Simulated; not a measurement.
# Ce2Pd6B2, PBE: a self-consistent calculation at fixed positions

Program: an electronic-structure code (development build), plane waves with its own PAW datasets. The cell is strained, with displaced atoms. It was generated, and needn't be a real material.

## Input

Lengths are in Å, energies in eV and positions fractional. Keys for the starting density, mixing and convergence are left out.

```yaml
crystal:
  lattice:
    - [8.413235, -0.298131, 0.113116]
    - [-0.149066, 4.084222, -0.111063]
    - [0.056558, -0.111063, 4.289457]
  atoms:
    - { symbol: Ce, position: [0.98762, 0.956129, 0.037214] }
    - { symbol: Ce, position: [0.500544, 0.045746, 0.951137] }
    - { symbol: Pd, position: [0.013627, 0.562502, 0.519209] }
    - { symbol: Pd, position: [0.499491, 0.493094, 0.498211] }
    - { symbol: Pd, position: [0.256723, 0.031228, 0.490959] }
    - { symbol: Pd, position: [0.741028, 0.035613, 0.490182] }
    - { symbol: Pd, position: [0.223995, 0.459872, 0.05171] }
    - { symbol: Pd, position: [0.737216, 0.550398, 0.00039] }
    - { symbol: B, position: [0.23028, 0.520761, 0.498293] }
    - { symbol: B, position: [0.73151, 0.475746, 0.50986] }
kpoints:
  mp_grid: { grid: [2, 5, 4], shift: [0.0, 0.0, 0.5] }
magnetization:
  spin_polarized: false
scf:
  occupations: { method: fermi_dirac }
  lower_state_search: "off"
hamiltonian:
  pseudopotentials: { kind: paw }
  xc: pbe
basis:
  ecutwfc: 420
```

## Result

- Free energy: -55301.5296 eV per cell, -5530.1530 eV per atom (its zero depends on the PAW datasets)
- Energy extrapolated to zero smearing: -55301.3047 eV per cell
- Valence electrons: 138
- k-points at the start of the run: 20
- Spin: not polarised

Electrons near each atom are the smooth valence density's integral over a sphere (radii in Å: Ce 1.40, Pd 1.40, B 1.15). The spheres may overlap, only waves up to 11 Å⁻¹ are summed, and the values aren't ionic charges.

| Atom | Electrons |
|---|---|
| Ce 1 | 9.62 |
| Ce 2 | 9.54 |
| Pd 3 | 17.85 |
| Pd 4 | 17.74 |
| Pd 5 | 17.77 |
| Pd 6 | 17.85 |
| Pd 7 | 17.74 |
| Pd 8 | 17.70 |
| B 9 | 3.72 |
| B 10 | 3.62 |

Long-wave Fourier components of the smooth valence density, as its integral over the cell times exp(-iG·r), in electrons:

| h k l | d, Å | Re | Im |
|---|---|---|---|
| 1 0 0 | 8.395 | -0.34 | -0.51 |
| 0 0 1 | 4.284 | -19.5 | -4.14 |
| 2 0 0 | 4.197 | -17.4 | -9.55 |
| 0 1 0 | 4.072 | -17.1 | -0.36 |
| 1 0 1 | 3.853 | -1.49 | 0.25 |
| 1 0 -1 | 3.780 | 6.66 | 4.84 |
| 1 -1 0 | 3.770 | 4.97 | -7.14 |
| 1 1 0 | 3.566 | -7.46 | 9.97 |
| 2 0 1 | 3.034 | -11.2 | 4.68 |
| 2 -1 0 | 3.032 | -12.0 | 0.30 |
| 0 1 -1 | 3.031 | -9.95 | 0.50 |
| 2 0 -1 | 2.963 | -9.72 | -8.22 |
| 1 -1 1 | 2.916 | 11.1 | -1.42 |
| 0 1 1 | 2.878 | -12.1 | 3.11 |

This state isn't known to be the ground state.
